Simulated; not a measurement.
# SmRh, PBE: a self-consistent calculation at fixed positions

Program: an electronic-structure code (development build), plane waves with its own PAW datasets. The cell matches entry 1522389 of the Crystallography Open Database, at 1.022 times its volume per atom.

## Input

Lengths are in Å, energies in eV and positions fractional. Keys for the starting density, mixing and convergence are left out.

```yaml
crystal:
  lattice:
    - [3.491664, 0.0, 0.0]
    - [0.0, 3.491664, 0.0]
    - [0.0, 0.0, 3.491664]
  atoms:
    - { symbol: Sm, position: [0.5, 0.5, 0.5] }
    - { symbol: Rh, position: [0.0, 0.0, 0.0] }
kpoints:
  mp_grid: { grid: [5, 5, 5], shift: [0.0, 0.0, 0.0] }
magnetization:
  spin_polarized: false
scf:
  occupations: { method: fermi_dirac }
  lower_state_search: "off"
hamiltonian:
  pseudopotentials: { kind: paw }
  xc: pbe
basis:
  ecutwfc: 420
```

## Result

- Free energy: -14644.3353 eV per cell, -7322.1677 eV per atom (its zero depends on the PAW datasets)
- Energy extrapolated to zero smearing: -14643.9814 eV per cell
- Valence electrons: 33
- k-points at the start of the run: 10
- Spin: not polarised

Electrons near each atom are the smooth valence density's integral over a sphere (radii in Å: Sm 1.40, Rh 1.40). The spheres may overlap, only waves up to 11 Å⁻¹ are summed, and the values aren't ionic charges.

| Atom | Electrons |
|---|---|
| Sm 1 | 13.80 |
| Rh 2 | 16.16 |

Long-wave Fourier components of the smooth valence density, as its integral over the cell times exp(-iG·r), in electrons:

| h k l | d, Å | Re | Im |
|---|---|---|---|
| 0 0 1 | 3.492 | 2.14 | 0.00 |
| 0 1 0 | 3.492 | 2.14 | 0.00 |
| 1 0 0 | 3.492 | 2.14 | 0.00 |
| 0 1 1 | 2.469 | 15.8 | 0.00 |
| 0 1 -1 | 2.469 | 15.8 | 0.00 |
| 1 0 1 | 2.469 | 15.8 | 0.00 |
| 1 0 -1 | 2.469 | 15.8 | 0.00 |
| 1 1 0 | 2.469 | 15.8 | 0.00 |
| 1 -1 0 | 2.469 | 15.8 | 0.00 |
| 1 1 1 | 2.016 | 1.52 | 0.00 |
| 1 1 -1 | 2.016 | 1.52 | 0.00 |
| 1 -1 1 | 2.016 | 1.52 | 0.00 |
| 1 -1 -1 | 2.016 | 1.52 | 0.00 |
| 0 0 2 | 1.746 | 9.09 | 0.00 |

This state isn't known to be the ground state.
